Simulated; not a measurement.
# O6Pr2Cr, PBE +U: a self-consistent calculation at fixed positions

Program: an electronic-structure code (development build), plane waves with its own PAW datasets. The cell is a crystal's, with a point defect. It was generated, and needn't be a real material.

## Input

Lengths are in Å, energies in eV and positions fractional. Keys for the starting density, mixing and convergence are left out.

```yaml
crystal:
  lattice:
    - [7.74242, -0.116022, 0.292795]
    - [-0.058011, 3.996374, -0.045395]
    - [0.146397, -0.045395, 3.959966]
  atoms:
    - { symbol: O, position: [0.255631, 0.485166, 0.027098] }
    - { symbol: O, position: [0.763704, 0.511698, 0.036268] }
    - { symbol: O, position: [0.999061, 0.459556, 0.506471] }
    - { symbol: O, position: [0.505369, 0.477038, 0.457014] }
    - { symbol: O, position: [0.248114, 0.967689, 0.52294] }
    - { symbol: O, position: [0.760853, 0.0007, 0.508189] }
    - { symbol: Pr, position: [0.002219, 0.982732, 0.019015], spin: 2.0 }
    - { symbol: Pr, position: [0.50247, 0.985229, 0.055087], spin: 2.0 }
    - { symbol: Cr, position: [0.752737, 0.514649, 0.531872], spin: 3.0 }
kpoints:
  mp_grid: { grid: [3, 5, 5], shift: [0.5, 0.0, 0.5] }
magnetization:
  spin_polarized: true
scf:
  occupations: { method: fermi_dirac }
hamiltonian:
  pseudopotentials: { kind: paw }
  xc: pbe
  hubbard:
    projectors: atomic
    sites:
      - { species: Cr, l: d, u_eff: 4.27 }
      - { species: Pr, l: f, u_eff: 6.08 }
basis:
  ecutwfc: 420
```

## Result

- Free energy: -20649.4057 eV per cell, -2294.3784 eV per atom (its zero depends on the PAW datasets)
- Energy extrapolated to zero smearing: -20649.3556 eV per cell
- Valence electrons: 76
- k-points at the start of the run: 38
- Spin: collinear
- Total spin moment of the cell: about 4.0 μB

Electrons near each atom are the smooth valence density's integral over a sphere (radii in Å: O 0.95, Pr 1.40, Cr 1.40). The spheres may overlap, only waves up to 11 Å⁻¹ are summed, and the values aren't ionic charges. The spin moments are the program's own, from other spheres that don't overlap.

| Atom | Electrons | Spin moment, μB |
|---|---|---|
| O 1 | 5.33 | -0.98 |
| O 2 | 5.70 | -0.07 |
| O 3 | 5.54 | -0.38 |
| O 4 | 5.55 | -0.35 |
| O 5 | 5.35 | -0.92 |
| O 6 | 5.69 | -0.06 |
| Pr 7 | 10.15 | 1.97 |
| Pr 8 | 10.16 | 1.95 |
| Cr 9 | 14.22 | 2.14 |

Long-wave Fourier components of the smooth valence density, as its integral over the cell times exp(-iG·r), in electrons:

| h k l | d, Å | Re | Im |
|---|---|---|---|
| 1 0 0 | 7.724 | 1.00 | 13.1 |
| 0 1 0 | 3.994 | -5.70 | 1.40 |
| 0 0 1 | 3.951 | -6.13 | -3.56 |
| 2 0 0 | 3.862 | -5.80 | 1.47 |
| 1 0 1 | 3.628 | -1.33 | -7.25 |
| 1 -1 0 | 3.590 | 0.81 | -9.90 |
| 1 1 0 | 3.508 | -0.66 | -10.5 |
| 1 0 -1 | 3.416 | 1.05 | -13.0 |
| 2 0 1 | 2.870 | 10.5 | -4.16 |
| 0 1 -1 | 2.839 | 10.2 | 1.63 |
| 2 -1 0 | 2.817 | 10.5 | 1.35 |
| 0 1 1 | 2.780 | 9.49 | 0.36 |
| 2 1 0 | 2.738 | 10.0 | -3.14 |
| 1 -1 1 | 2.731 | 2.34 | 7.53 |

This state isn't known to be the ground state. An open f shell has many self-consistent states, and a run often ends in a higher one.
